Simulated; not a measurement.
# Nb10Pb4Ag2, r2SCAN: a self-consistent calculation at fixed positions

Program: an electronic-structure code (development build), plane waves with its own PAW datasets. The cell is a known structure type with other elements put in, then strained and with its atoms displaced. It was generated, and needn't be a real material.

## Input

Lengths are in Å, energies in eV and positions fractional. Keys for the starting density, mixing and convergence are left out.

```yaml
crystal:
  lattice:
    - [-0.004153, 6.445149, 0.130216]
    - [7.476837, -3.22749, -0.065835]
    - [0.742008, -0.14706, -7.169086]
  atoms:
    - { symbol: Nb, position: [0.459451, 0.174051, 0.579998] }
    - { symbol: Nb, position: [0.28506, 0.822981, 0.925697] }
    - { symbol: Nb, position: [0.528112, 0.825591, 0.419957] }
    - { symbol: Nb, position: [0.702281, 0.172836, 0.087581] }
    - { symbol: Pb, position: [0.335461, 0.21007, 0.940154] }
    - { symbol: Pb, position: [0.135815, 0.79294, 0.568096] }
    - { symbol: Pb, position: [0.668917, 0.791806, 0.063293] }
    - { symbol: Pb, position: [0.885983, 0.213176, 0.435997] }
    - { symbol: Ag, position: [0.505827, 0.509307, 0.504435] }
    - { symbol: Ag, position: [0.002164, 0.503155, 0.998007] }
    - { symbol: Nb, position: [0.138558, 0.444737, 0.677405] }
    - { symbol: Nb, position: [0.694554, 0.559576, 0.817496] }
    - { symbol: Nb, position: [0.864106, 0.554788, 0.3211] }
    - { symbol: Nb, position: [0.309122, 0.439546, 0.185475] }
    - { symbol: Nb, position: [0.073022, 0.002599, 0.245859] }
    - { symbol: Nb, position: [0.94117, 0.000635, 0.749427] }
kpoints:
  mp_grid: { grid: [3, 3, 3], shift: [0.0, 0.0, 0.5] }
magnetization:
  spin_polarized: false
scf:
  occupations: { method: fermi_dirac, width: 0.0115 }
  lower_state_search: "off"
hamiltonian:
  pseudopotentials: { kind: paw }
  xc: r2scan
basis:
  ecutwfc: 500
```

## Result

- Free energy: -108512.9628 eV per cell, -6782.0602 eV per atom (its zero depends on the PAW datasets)
- Energy extrapolated to zero smearing: -108512.9596 eV per cell
- Valence electrons: 224
- k-points at the start of the run: 14
- Spin: not polarised

Electrons near each atom are the smooth valence density's integral over a sphere (radii in Å: Nb 1.40, Pb 1.40, Ag 1.40). The spheres may overlap, only waves up to 11 Å⁻¹ are summed, and the values aren't ionic charges.

| Atom | Electrons |
|---|---|
| Nb 1 | 11.07 |
| Nb 2 | 11.18 |
| Nb 3 | 11.14 |
| Nb 4 | 11.15 |
| Pb 5 | 12.50 |
| Pb 6 | 12.50 |
| Pb 7 | 12.45 |
| Pb 8 | 12.48 |
| Ag 9 | 18.78 |
| Ag 10 | 18.73 |
| Nb 11 | 11.20 |
| Nb 12 | 11.22 |
| Nb 13 | 11.15 |
| Nb 14 | 11.18 |
| Nb 15 | 11.11 |
| Nb 16 | 11.12 |

Long-wave Fourier components of the smooth valence density, as its integral over the cell times exp(-iG·r), in electrons:

| h k l | d, Å | Re | Im |
|---|---|---|---|
| 0 1 0 | 7.435 | -21.8 | 1.04 |
| 0 0 1 | 7.165 | -0.30 | -0.22 |
| 1 0 0 | 5.917 | 4.42 | -2.55 |
| 1 -1 0 | 5.904 | 4.73 | -0.88 |
| 0 1 1 | 5.447 | -0.47 | -0.88 |
| 0 1 -1 | 4.912 | 2.45 | 0.86 |
| 1 -1 -1 | 4.742 | -24.8 | -2.88 |
| 1 0 1 | 4.570 | 25.1 | 0.98 |
| 1 0 -1 | 4.554 | -0.22 | -0.22 |
| 1 -1 1 | 4.391 | 0.88 | -1.09 |
| 1 1 0 | 3.934 | 0.21 | -2.53 |
| 1 -2 0 | 3.923 | 0.81 | -0.10 |
| 0 2 0 | 3.717 | 18.8 | -1.95 |
| 1 -2 -1 | 3.606 | 37.4 | 0.81 |

This state isn't known to be the ground state.
